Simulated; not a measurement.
# F6Al2, B3LYP: a self-consistent calculation at fixed positions

Program: an electronic-structure code (development build), plane waves with its own PAW datasets. The cell is a known structure type with other elements put in, at an estimated volume. It was generated, and needn't be a real material.

## Input

Lengths are in Å, energies in eV and positions fractional. Keys for the starting density, mixing and convergence are left out.

```yaml
crystal:
  lattice:
    - [2.377118, 4.113532, 0.0]
    - [2.377118, -4.113532, 0.0]
    - [1.547764, 0.0, -4.693743]
  atoms:
    - { symbol: F, position: [0.42689, 0.06951, 0.2248] }
    - { symbol: F, position: [0.93049, 0.57311, 0.7752] }
    - { symbol: F, position: [0.57311, 0.93049, 0.7752] }
    - { symbol: F, position: [0.06951, 0.42689, 0.2248] }
    - { symbol: F, position: [0.2147, 0.2147, 0.7737] }
    - { symbol: F, position: [0.7853, 0.7853, 0.2263] }
    - { symbol: Al, position: [0.1662, 0.8338, 0.0] }
    - { symbol: Al, position: [0.8338, 0.1662, 0.0] }
kpoints:
  mp_grid: { grid: [3, 3, 2], shift: [0, 0, 0] }
magnetization:
  spin_polarized: false
scf:
  occupations: { method: fermi_dirac }
hamiltonian:
  pseudopotentials: { kind: paw }
  xc: b3lyp
basis:
  ecutwfc: 420
```

## Result

The hybrid ran on the mesh above. Its free energy and density were then corrected to a 5×5×4 mesh, by adding the change that a BLYP run showed between the two meshes.

- Free energy: -5959.4329 eV per cell, -744.9291 eV per atom (its zero depends on the PAW datasets)
- Valence electrons: 48
- k-points at the start of the run: 8
- Spin: not polarised

Electrons near each atom are the smooth valence density's integral over a sphere (radii in Å: F 0.96, Al 1.40). The spheres may overlap, only waves up to 11 Å⁻¹ are summed, and the values aren't ionic charges.

| Atom | Electrons |
|---|---|
| F 1 | 6.80 |
| F 2 | 6.80 |
| F 3 | 6.80 |
| F 4 | 6.80 |
| F 5 | 6.80 |
| F 6 | 6.80 |
| Al 7 | 4.00 |
| Al 8 | 4.00 |

Long-wave Fourier components of the smooth valence density, as the integral over the cell of the density times exp(-iG·r), in electrons:

| h k l | d, Å | Re | Im |
|---|---|---|---|
| 0 0 1 | 4.694 | 8.35 | 0.00 |
| 1 -1 0 | 4.114 | -4.00 | 0.00 |
| 0 1 0 | 3.958 | 3.68 | 0.00 |
| 1 0 0 | 3.958 | 3.68 | 0.00 |
| 0 1 1 | 3.543 | 2.36 | 0.00 |
| 1 0 1 | 3.543 | 2.36 | 0.00 |
| 1 -1 1 | 3.094 | -0.98 | 0.00 |
| 1 -1 -1 | 3.094 | -0.98 | 0.00 |
| 0 1 -1 | 2.684 | -0.53 | 0.00 |
| 1 0 -1 | 2.684 | -0.53 | 0.00 |
| 0 0 2 | 2.347 | -26.4 | 0.00 |
| 1 -2 0 | 2.344 | 1.78 | 0.00 |
| 2 -1 0 | 2.344 | 1.78 | 0.00 |
| 1 1 1 | 2.341 | -0.59 | 0.00 |

This state isn't known to be the ground state.
